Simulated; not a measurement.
# BiCsS2, PBE: a self-consistent calculation at fixed positions

Program: an electronic-structure code (development build), plane waves with its own PAW datasets. The cell is a known structure type with other elements put in, at an estimated volume. It was generated, and needn't be a real material.

## Input

Lengths are in Å, energies in eV and positions fractional. Keys for the starting density, mixing and convergence are left out.

```yaml
crystal:
  lattice:
    - [2.097353, 3.632716, 0.0]
    - [-2.097353, 3.632716, 0.0]
    - [0.0, -2.421811, 7.481009]
  atoms:
    - { symbol: Bi, position: [0.0, 0.0, 0.0] }
    - { symbol: Cs, position: [0.5, 0.5, 0.5] }
    - { symbol: S, position: [0.73773, 0.73773, 0.21319] }
    - { symbol: S, position: [0.26227, 0.26227, 0.78681] }
kpoints:
  mp_grid: { grid: [5, 5, 3], shift: [0.5, 0.5, 0.5] }
magnetization:
  spin_polarized: false
scf:
  occupations: { method: fermi_dirac, width: 0.0463 }
  lower_state_search: "off"
hamiltonian:
  pseudopotentials: { kind: paw }
  xc: pbe
basis:
  ecutwfc: 420
```

## Result

- Free energy: -19874.2287 eV per cell, -4968.5572 eV per atom (its zero depends on the PAW datasets)
- Energy extrapolated to zero smearing: -19874.2287 eV per cell
- Valence electrons: 36
- k-points at the start of the run: 24
- Spin: not polarised

Electrons near each atom are the smooth valence density's integral over a sphere (radii in Å: Bi 1.40, Cs 1.40, S 1.32). The spheres may overlap, only waves up to 11 Å⁻¹ are summed, and the values aren't ionic charges.

| Atom | Electrons |
|---|---|
| Bi 1 | 12.57 |
| Cs 2 | 6.74 |
| S 3 | 5.26 |
| S 4 | 5.26 |

Long-wave Fourier components of the smooth valence density, as the integral over the cell of the density times exp(-iG·r), in electrons:

| h k l | d, Å | Re | Im |
|---|---|---|---|
| 0 0 1 | 7.481 | 8.30 | 0.00 |
| 0 0 2 | 3.740 | 7.32 | 0.00 |
| 0 1 0 | 3.586 | 4.59 | 0.00 |
| 1 0 0 | 3.586 | 4.59 | 0.00 |
| 1 1 -1 | 3.586 | 4.59 | 0.00 |
| 0 1 -1 | 3.456 | 6.27 | 0.00 |
| 1 0 -1 | 3.456 | 6.27 | 0.00 |
| 1 1 0 | 3.456 | 6.27 | 0.00 |
| 0 1 1 | 3.049 | 16.3 | 0.00 |
| 1 0 1 | 3.049 | 16.3 | 0.00 |
| 1 1 -2 | 3.049 | 16.3 | 0.00 |
| 0 1 -2 | 2.824 | 2.97 | 0.00 |
| 1 0 -2 | 2.824 | 2.97 | 0.00 |
| 1 1 1 | 2.824 | 2.97 | 0.00 |

This state isn't known to be the ground state.
